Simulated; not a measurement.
# Tl4Pb2Hf2S8, r2SCAN: a self-consistent calculation at fixed positions

Program: an electronic-structure code (development build), plane waves with its own PAW datasets. The cell is strained, with displaced atoms. It was generated, and needn't be a real material.

## Input

Lengths are in Å, energies in eV and positions fractional. Keys for the starting density, mixing and convergence are left out.

```yaml
crystal:
  lattice:
    - [-0.265514, 8.218122, 0.094599]
    - [8.054769, -4.358734, -0.039464]
    - [2.261164, -0.144318, -6.280711]
  atoms:
    - { symbol: Tl, position: [0.625642, 0.505069, 0.76445] }
    - { symbol: Tl, position: [0.144026, 0.526868, 0.726157] }
    - { symbol: Tl, position: [0.365396, 0.479126, 0.245539] }
    - { symbol: Tl, position: [0.88072, 0.523247, 0.256949] }
    - { symbol: Pb, position: [0.635449, 0.997101, 0.726882] }
    - { symbol: Pb, position: [0.386531, 0.995384, 0.255495] }
    - { symbol: Hf, position: [0.127574, 0.996275, 0.744047] }
    - { symbol: Hf, position: [0.907329, 0.019186, 0.260492] }
    - { symbol: S, position: [0.210962, 0.204925, 0.992735] }
    - { symbol: S, position: [0.999448, 0.803672, 0.503898] }
    - { symbol: S, position: [0.776748, 0.819722, 0.984972] }
    - { symbol: S, position: [0.005905, 0.197962, 0.495477] }
    - { symbol: S, position: [0.440977, 0.221327, 0.517246] }
    - { symbol: S, position: [0.216152, 0.774121, 0.96274] }
    - { symbol: S, position: [0.552684, 0.807872, 0.46444] }
    - { symbol: S, position: [0.762743, 0.217207, 0.022681] }
kpoints:
  mp_grid: { grid: [3, 3, 3], shift: [0.5, 0.0, 0.5] }
magnetization:
  spin_polarized: false
scf:
  occupations: { method: fermi_dirac, width: 0.0402 }
  lower_state_search: "off"
hamiltonian:
  pseudopotentials: { kind: paw }
  xc: r2scan
basis:
  ecutwfc: 500
```

## Result

- Free energy: -108404.5224 eV per cell, -6775.2826 eV per atom (its zero depends on the PAW datasets)
- Energy extrapolated to zero smearing: -108404.5224 eV per cell
- Valence electrons: 180
- k-points at the start of the run: 14
- Spin: not polarised

Electrons near each atom are the smooth valence density's integral over a sphere (radii in Å: Tl 1.40, Pb 1.40, Hf 1.40, S 1.32). The spheres may overlap, only waves up to 11 Å⁻¹ are summed, and the values aren't ionic charges.

| Atom | Electrons |
|---|---|
| Tl 1 | 11.17 |
| Tl 2 | 11.17 |
| Tl 3 | 11.20 |
| Tl 4 | 11.17 |
| Pb 5 | 11.94 |
| Pb 6 | 11.88 |
| Hf 7 | 23.82 |
| Hf 8 | 23.81 |
| S 9 | 5.37 |
| S 10 | 5.43 |
| S 11 | 5.36 |
| S 12 | 5.46 |
| S 13 | 5.35 |
| S 14 | 5.35 |
| S 15 | 5.37 |
| S 16 | 5.26 |

Long-wave Fourier components of the smooth valence density, as its integral over the cell times exp(-iG·r), in electrons:

| h k l | d, Å | Re | Im |
|---|---|---|---|
| 0 1 0 | 7.449 | 38.7 | 0.14 |
| 1 -1 0 | 7.350 | 23.1 | -1.21 |
| 1 0 0 | 7.033 | 23.1 | -4.55 |
| 0 0 1 | 6.282 | -5.29 | 0.34 |
| 0 1 1 | 5.874 | -10.1 | -0.03 |
| 1 -1 -1 | 5.288 | -18.2 | -0.18 |
| 1 0 1 | 5.046 | 14.7 | -1.92 |
| 1 0 -1 | 4.392 | -14.4 | 3.37 |
| 1 -1 1 | 4.388 | 14.6 | -2.85 |
| 1 -2 0 | 4.350 | 13.2 | 7.68 |
| 1 -2 -1 | 4.237 | -21.9 | -6.29 |
| 0 1 -1 | 4.161 | 1.33 | -0.35 |
| 1 1 0 | 4.153 | 17.8 | 0.32 |
| 2 -1 0 | 4.102 | 2.23 | -1.74 |

This state isn't known to be the ground state.
